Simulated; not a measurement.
# Ga4Ni2Y2, PBEsol: a self-consistent calculation at fixed positions

Program: an electronic-structure code (development build), plane waves with its own PAW datasets. The cell is strained, with displaced atoms. It was generated, and needn't be a real material.

## Input

Lengths are in Å, energies in eV and positions fractional. Keys for the starting density, mixing and convergence are left out.

```yaml
crystal:
  lattice:
    - [4.060424, 0.009866, 0.043621]
    - [2.018211, -4.795165, -0.021318]
    - [-0.069903, -0.056818, -6.514555]
  atoms:
    - { symbol: Ga, position: [0.360919, 0.277158, 0.959343] }
    - { symbol: Ga, position: [0.620283, 0.726855, 0.432662] }
    - { symbol: Ga, position: [0.622138, 0.723633, 0.082065] }
    - { symbol: Ga, position: [0.326358, 0.266316, 0.567901] }
    - { symbol: Ni, position: [0.79794, 0.410607, 0.749443] }
    - { symbol: Ni, position: [0.226303, 0.585297, 0.252505] }
    - { symbol: "Y", position: [0.030402, 0.836222, 0.759517] }
    - { symbol: "Y", position: [0.913818, 0.159042, 0.251232] }
kpoints:
  mp_grid: { grid: [5, 4, 3], shift: [0.5, 0.5, 0.5] }
magnetization:
  spin_polarized: false
scf:
  occupations: { method: fermi_dirac, width: 0.0686 }
  lower_state_search: "off"
hamiltonian:
  pseudopotentials: { kind: paw }
  xc: pbesol
basis:
  ecutwfc: 420
```

## Result

- Free energy: -34177.7711 eV per cell, -4272.2214 eV per atom (its zero depends on the PAW datasets)
- Energy extrapolated to zero smearing: -34177.7396 eV per cell
- Valence electrons: 110
- k-points at the start of the run: 30
- Spin: not polarised

Electrons near each atom are the smooth valence density's integral over a sphere (radii in Å: Ga 1.40, Ni 1.38, Y 1.40). The spheres may overlap, only waves up to 11 Å⁻¹ are summed, and the values aren't ionic charges.

| Atom | Electrons |
|---|---|
| Ga 1 | 12.39 |
| Ga 2 | 12.47 |
| Ga 3 | 12.48 |
| Ga 4 | 12.36 |
| Ni 5 | 17.91 |
| Ni 6 | 18.06 |
| Y 7 | 9.02 |
| Y 8 | 9.06 |

Long-wave Fourier components of the smooth valence density, as its integral over the cell times exp(-iG·r), in electrons:

| h k l | d, Å | Re | Im |
|---|---|---|---|
| 0 0 1 | 6.513 | 0.34 | -2.85 |
| 0 1 0 | 4.800 | -25.4 | -0.29 |
| 0 1 1 | 3.897 | 19.8 | -0.06 |
| 0 1 -1 | 3.832 | -20.6 | -1.23 |
| 1 0 0 | 3.745 | -7.10 | -1.12 |
| 1 1 0 | 3.733 | -6.76 | -1.97 |
| 1 0 -1 | 3.285 | 11.0 | -5.22 |
| 1 1 -1 | 3.257 | -7.33 | 5.69 |
| 0 0 2 | 3.256 | -14.1 | -2.45 |
| 1 1 1 | 3.221 | 10.7 | -0.33 |
| 1 0 1 | 3.210 | -13.6 | 6.17 |
| 0 1 2 | 2.717 | 11.7 | -2.48 |
| 0 1 -2 | 2.673 | 15.8 | -3.03 |
| 1 -1 0 | 2.519 | 12.0 | 4.65 |

This state isn't known to be the ground state.
